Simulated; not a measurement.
# O4Na2Mn2, LDA +U: a self-consistent calculation at fixed positions

Program: an electronic-structure code (development build), plane waves with its own PAW datasets. The cell is strained, with displaced atoms. It was generated, and needn't be a real material.

## Input

Lengths are in Å, energies in eV and positions fractional. Keys for the starting density, mixing and convergence are left out.

```yaml
crystal:
  lattice:
    - [2.917049, 0.054752, -0.004378]
    - [0.121377, 6.244288, 0.033872]
    - [-0.007328, 0.025572, 4.820119]
  atoms:
    - { symbol: O, position: [0.271934, 0.181736, 0.730983] }
    - { symbol: O, position: [0.756811, 0.821917, 0.257889] }
    - { symbol: Na, position: [0.257033, 0.123064, 0.260076] }
    - { symbol: Na, position: [0.792063, 0.85934, 0.745884] }
    - { symbol: O, position: [0.286951, 0.578034, 0.760419] }
    - { symbol: O, position: [0.771289, 0.427302, 0.239087] }
    - { symbol: Mn, position: [0.232457, 0.610568, 0.270508] }
    - { symbol: Mn, position: [0.724449, 0.376646, 0.748915] }
kpoints:
  mp_grid: { grid: [6, 3, 4], shift: [0.5, 0.0, 0.5] }
magnetization:
  spin_polarized: false
scf:
  occupations: { method: fermi_dirac }
  lower_state_search: "off"
hamiltonian:
  pseudopotentials: { kind: paw }
  xc: lda
  hubbard:
    projectors: all-electron-ortho-atomic
    sites: [{ species: Mn, l: d, u_eff: 6.65 }]
basis:
  ecutwfc: 420
```

## Result

- Free energy: -12826.9125 eV per cell, -1603.3641 eV per atom (its zero depends on the PAW datasets)
- Energy extrapolated to zero smearing: -12826.9124 eV per cell
- Valence electrons: 72
- k-points at the start of the run: 36
- Spin: not polarised

Electrons near each atom are the smooth valence density's integral over a sphere (radii in Å: O 0.95, Na 1.40, Mn 1.40). The spheres may overlap, only waves up to 11 Å⁻¹ are summed, and the values aren't ionic charges.

| Atom | Electrons |
|---|---|
| O 1 | 5.70 |
| O 2 | 5.66 |
| Na 3 | 8.51 |
| Na 4 | 8.53 |
| O 5 | 5.72 |
| O 6 | 5.73 |
| Mn 7 | 15.27 |
| Mn 8 | 15.38 |

Eigenvalues of the Hubbard occupation matrices (for one spin):

- Mn 7 3d: 0.13 0.15 0.37 0.99 0.99
- Mn 8 3d: 0.14 0.15 0.37 0.99 0.99

Long-wave Fourier components of the smooth valence density, as the integral over the cell of the density times exp(-iG·r), in electrons:

| h k l | d, Å | Re | Im |
|---|---|---|---|
| 0 1 0 | 6.241 | -14.1 | -0.05 |
| 0 0 1 | 4.820 | -2.60 | 0.07 |
| 0 1 1 | 3.835 | 9.08 | -0.49 |
| 0 1 -1 | 3.795 | -9.54 | -0.29 |
| 0 2 0 | 3.120 | 0.38 | 0.01 |
| 1 0 0 | 2.915 | 0.07 | -0.15 |
| 1 1 0 | 2.681 | 0.97 | 3.06 |
| 0 2 1 | 2.632 | -17.6 | -1.64 |
| 0 2 -1 | 2.607 | 18.6 | 4.81 |
| 1 -1 0 | 2.603 | 1.66 | -3.28 |
| 1 0 -1 | 2.498 | 14.4 | 4.34 |
| 1 0 1 | 2.491 | -14.7 | -1.09 |
| 0 0 2 | 2.410 | -43.9 | 2.03 |
| 1 1 1 | 2.345 | 0.50 | 3.30 |

This state isn't known to be the ground state. Spin polarisation was switched off, and a magnetic state may lie much lower.
